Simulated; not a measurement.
# Si2Os2Ho, r2SCAN: a self-consistent calculation at fixed positions

Program: an electronic-structure code (development build), plane waves with its own PAW datasets. The cell matches entry 1538240 of the Crystallography Open Database, at 0.970 times its volume per atom.

## Input

Lengths are in Å, energies in eV and positions fractional. Keys for the starting density, mixing and convergence are left out.

```yaml
crystal:
  lattice:
    - [0.0, 4.083707, 0.0]
    - [4.083707, 0.0, 0.0]
    - [2.041853, 2.041853, -4.785444]
  atoms:
    - { symbol: Si, position: [0.381, 0.381, 0.238] }
    - { symbol: Si, position: [0.619, 0.619, 0.762] }
    - { symbol: Os, position: [0.75, 0.25, 0.5] }
    - { symbol: Os, position: [0.25, 0.75, 0.5] }
    - { symbol: Ho, position: [0.0, 0.0, 0.0] }
kpoints:
  mp_grid: { grid: [5, 5, 4], shift: [0.5, 0.5, 0.0] }
magnetization:
  spin_polarized: false
scf:
  occupations: { method: fermi_dirac, width: 0.091 }
hamiltonian:
  pseudopotentials: { kind: paw }
  xc: r2scan
basis:
  ecutwfc: 500
```

## Result

- Free energy: -35404.7776 eV per cell, -7080.9555 eV per atom (its zero depends on the PAW datasets)
- Energy extrapolated to zero smearing: -35404.5991 eV per cell
- Valence electrons: 61
- k-points at the start of the run: 51 (the crystal's symmetry wasn't imposed)
- Spin: not polarised

Electrons near each atom are the smooth valence density's integral over a sphere (radii in Å: Si 1.40, Os 1.40, Ho 1.40). The spheres may overlap, only waves up to 11 Å⁻¹ are summed, and the values aren't ionic charges.

| Atom | Electrons |
|---|---|
| Si 1 | 4.26 |
| Si 2 | 4.26 |
| Os 3 | 15.21 |
| Os 4 | 15.21 |
| Ho 5 | 18.95 |

Long-wave Fourier components of the smooth valence density, as its integral over the cell times exp(-iG·r), in electrons:

| h k l | d, Å | Re | Im |
|---|---|---|---|
| 0 0 1 | 4.785 | -7.91 | 0.00 |
| 0 1 0 | 3.756 | 12.8 | 0.00 |
| 1 0 0 | 3.756 | 12.8 | 0.00 |
| 0 1 1 | 3.756 | 12.8 | 0.00 |
| 1 0 1 | 3.756 | 12.8 | 0.00 |
| 1 -1 0 | 2.888 | -2.40 | 0.00 |
| 1 1 1 | 2.888 | -2.40 | 0.00 |
| 0 1 -1 | 2.514 | 12.5 | 0.00 |
| 1 0 -1 | 2.514 | 12.5 | 0.00 |
| 0 1 2 | 2.514 | 12.5 | 0.00 |
| 1 0 2 | 2.514 | 12.5 | 0.00 |
| 1 1 0 | 2.472 | 26.1 | 0.00 |
| 1 -1 1 | 2.472 | 26.1 | 0.00 |
| 1 -1 -1 | 2.472 | 26.1 | 0.00 |

This state isn't known to be the ground state.
